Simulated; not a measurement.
# La2Al8Sn2, PBE: a self-consistent calculation at fixed positions

Program: an electronic-structure code (development build), plane waves with its own PAW datasets. The cell is a known structure type with other elements put in, then strained and with its atoms displaced. It was generated, and needn't be a real material.

## Input

Lengths are in Å, energies in eV and positions fractional. Keys for the starting density, mixing and convergence are left out.

```yaml
crystal:
  lattice:
    - [8.072808, 0.032191, 0.056104]
    - [0.017063, 4.221469, -0.034533]
    - [0.051164, -0.059414, 7.487375]
  atoms:
    - { symbol: La, position: [0.242408, 0.004212, 0.387246] }
    - { symbol: La, position: [0.73213, 0.997723, 0.61415] }
    - { symbol: Al, position: [0.005074, 0.019193, 0.017646] }
    - { symbol: Al, position: [0.490935, 0.986777, 0.974286] }
    - { symbol: Al, position: [0.240455, 0.511514, 0.032976] }
    - { symbol: Al, position: [0.743752, 0.510649, 0.983125] }
    - { symbol: Sn, position: [0.242616, 0.024137, 0.807194] }
    - { symbol: Sn, position: [0.746934, 0.007333, 0.204951] }
    - { symbol: Al, position: [0.059652, 0.51896, 0.698924] }
    - { symbol: Al, position: [0.451499, 0.484238, 0.699709] }
    - { symbol: Al, position: [0.56591, 0.526726, 0.30618] }
    - { symbol: Al, position: [0.927444, 0.478741, 0.297512] }
kpoints:
  mp_grid: { grid: [3, 4, 3], shift: [0.0, 0.0, 0.5] }
magnetization:
  spin_polarized: false
scf:
  occupations: { method: fermi_dirac }
  lower_state_search: "off"
hamiltonian:
  pseudopotentials: { kind: paw }
  xc: pbe
basis:
  ecutwfc: 420
```

## Result

- Free energy: -28846.1817 eV per cell, -2403.8485 eV per atom (its zero depends on the PAW datasets)
- Energy extrapolated to zero smearing: -28846.0456 eV per cell
- Valence electrons: 74
- k-points at the start of the run: 19
- Spin: not polarised

Electrons near each atom are the smooth valence density's integral over a sphere (radii in Å: La 1.40, Al 1.40, Sn 1.40). The spheres may overlap, only waves up to 11 Å⁻¹ are summed, and the values aren't ionic charges.

| Atom | Electrons |
|---|---|
| La 1 | 8.22 |
| La 2 | 8.26 |
| Al 3 | 2.27 |
| Al 4 | 2.24 |
| Al 5 | 2.12 |
| Al 6 | 2.12 |
| Sn 7 | 12.76 |
| Sn 8 | 12.74 |
| Al 9 | 1.99 |
| Al 10 | 2.04 |
| Al 11 | 2.08 |
| Al 12 | 2.11 |

Long-wave Fourier components of the smooth valence density, as its integral over the cell times exp(-iG·r), in electrons:

| h k l | d, Å | Re | Im |
|---|---|---|---|
| 1 0 0 | 8.072 | -0.32 | 0.19 |
| 0 0 1 | 7.486 | 0.42 | -0.34 |
| 1 0 1 | 5.527 | 14.6 | -1.77 |
| 1 0 -1 | 5.451 | -13.2 | -0.31 |
| 0 1 0 | 4.221 | 27.9 | -1.90 |
| 2 0 0 | 4.036 | -28.5 | -3.55 |
| 1 1 0 | 3.753 | -1.31 | -0.59 |
| 0 0 2 | 3.743 | -13.2 | 1.07 |
| 1 -1 0 | 3.728 | 1.14 | 0.17 |
| 0 1 -1 | 3.703 | -1.76 | -0.38 |
| 0 1 1 | 3.652 | -0.14 | -0.62 |
| 2 0 1 | 3.573 | 2.12 | 1.46 |
| 2 0 -1 | 3.532 | -0.02 | 0.09 |
| 1 0 2 | 3.414 | 19.0 | -0.47 |

This state isn't known to be the ground state.
